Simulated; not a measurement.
# Ga, PBE: a self-consistent calculation at fixed positions

Program: an electronic-structure code (development build), plane waves with its own PAW datasets. The system is an isolated atom, molecule or cluster in a periodic box.

## Input

Lengths are in Å, energies in eV and positions fractional. Keys for the starting density, mixing and convergence are left out.

```yaml
crystal:
  lattice:
    - [8.611245, 0.0, 0.0]
    - [0.0, 6.930658, 0.0]
    - [0.0, 0.0, 5.340967]
  atoms:
    - { symbol: Ga, position: [0.09062, 0.427127, 0.828387] }
kpoints:
  mp_grid: { grid: [1, 1, 1], shift: [0.0, 0.0, 0.0] }
magnetization:
  spin_polarized: false
scf:
  occupations: { method: fermi_dirac }
  lower_state_search: "off"
hamiltonian:
  pseudopotentials: { kind: paw }
  xc: pbe
basis:
  ecutwfc: 420
```

## Result

- Free energy: -3780.4831 eV per cell, -3780.4831 eV per atom (its zero depends on the PAW datasets)
- Energy extrapolated to zero smearing: -3780.3754 eV per cell
- Valence electrons: 13
- k-points at the start of the run: 1
- Spin: not polarised

Electrons near each atom are the smooth valence density's integral over a sphere (radii in Å: Ga 1.40). The spheres may overlap, only waves up to 11 Å⁻¹ are summed, and the values aren't ionic charges.

| Atom | Electrons |
|---|---|
| Ga 1 | 11.46 |

Long-wave Fourier components of the smooth valence density, as its integral over the cell times exp(-iG·r), in electrons:

| h k l | d, Å | Re | Im |
|---|---|---|---|
| 1 0 0 | 8.611 | 10.2 | -6.52 |
| 0 1 0 | 6.931 | -10.6 | -5.24 |
| 1 1 0 | 5.399 | -11.1 | 1.25 |
| 1 -1 0 | 5.399 | -5.79 | 9.58 |
| 0 0 1 | 5.341 | 5.35 | 9.97 |
| 1 0 1 | 4.539 | 9.39 | 5.24 |
| 1 0 -1 | 4.539 | -0.83 | -10.7 |
| 2 0 0 | 4.306 | 4.31 | -9.36 |
| 0 1 1 | 4.231 | -0.37 | -10.6 |
| 0 1 -1 | 4.231 | -8.59 | 6.14 |
| 1 1 1 | 3.797 | -5.74 | -8.32 |
| 1 1 -1 | 3.797 | -3.76 | 9.38 |
| 1 -1 1 | 3.797 | -10.1 | -0.52 |
| 1 -1 -1 | 3.797 | 5.15 | 8.69 |

This state isn't known to be the ground state.
